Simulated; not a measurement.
# I2N2Pr4, r2SCAN: a self-consistent calculation at fixed positions

Program: an electronic-structure code (development build), plane waves with its own PAW datasets. The cell is a known structure type with other elements put in, then strained and with its atoms displaced. It was generated, and needn't be a real material.

## Input

Lengths are in Å, energies in eV and positions fractional. Keys for the starting density, mixing and convergence are left out.

```yaml
crystal:
  lattice:
    - [1.83615, 3.431543, 0.010101]
    - [-1.881656, 3.457816, 0.054438]
    - [-0.253664, 0.213182, 21.446094]
  atoms:
    - { symbol: I, position: [0.385207, 0.327932, 0.737559] }
    - { symbol: I, position: [0.716242, 0.642217, 0.257668] }
    - { symbol: "N", position: [0.959368, 0.044503, 0.0114] }
    - { symbol: "N", position: [0.034856, 0.095184, 0.519346] }
    - { symbol: Pr, position: [0.378591, 0.278353, 0.077914] }
    - { symbol: Pr, position: [0.633651, 0.6785, 0.576948] }
    - { symbol: Pr, position: [0.364362, 0.359958, 0.423503] }
    - { symbol: Pr, position: [0.686677, 0.646712, 0.919495] }
kpoints:
  mp_grid: { grid: [6, 6, 1], shift: [0.5, 0.5, 0.0] }
magnetization:
  spin_polarized: false
scf:
  occupations: { method: fermi_dirac }
hamiltonian:
  pseudopotentials: { kind: paw }
  xc: r2scan
basis:
  ecutwfc: 500
```

## Result

- Free energy: -43619.9864 eV per cell, -5452.4983 eV per atom (its zero depends on the PAW datasets)
- Energy extrapolated to zero smearing: -43619.3326 eV per cell
- Valence electrons: 96
- k-points at the start of the run: 18
- Spin: not polarised

Electrons near each atom are the smooth valence density's integral over a sphere (radii in Å: I 1.40, N 1.02, Pr 1.40). The spheres may overlap, only waves up to 11 Å⁻¹ are summed, and the values aren't ionic charges.

| Atom | Electrons |
|---|---|
| I 1 | 15.04 |
| I 2 | 15.03 |
| N 3 | 4.60 |
| N 4 | 4.69 |
| Pr 5 | 10.37 |
| Pr 6 | 10.45 |
| Pr 7 | 10.31 |
| Pr 8 | 10.31 |

Long-wave Fourier components of the smooth valence density, as its integral over the cell times exp(-iG·r), in electrons:

| h k l | d, Å | Re | Im |
|---|---|---|---|
| 0 0 1 | 21.439 | -2.29 | 0.43 |
| 0 0 2 | 10.719 | 3.97 | -2.65 |
| 0 0 3 | 7.146 | 5.07 | 1.00 |
| 0 0 4 | 5.360 | 22.2 | -1.89 |
| 0 0 5 | 4.288 | -8.45 | -0.30 |
| 0 0 6 | 3.573 | -42.6 | -6.84 |
| 1 1 0 | 3.444 | -13.7 | -0.57 |
| 1 1 1 | 3.411 | -9.22 | 5.87 |
| 1 1 -1 | 3.390 | 6.99 | -2.05 |
| 1 1 2 | 3.297 | 10.7 | -4.59 |
| 0 1 0 | 3.289 | -16.8 | -4.63 |
| 0 1 1 | 3.266 | 11.0 | 0.59 |
| 1 1 -2 | 3.261 | 9.06 | -4.51 |
| 1 0 0 | 3.253 | -18.2 | 4.95 |

This state isn't known to be the ground state.
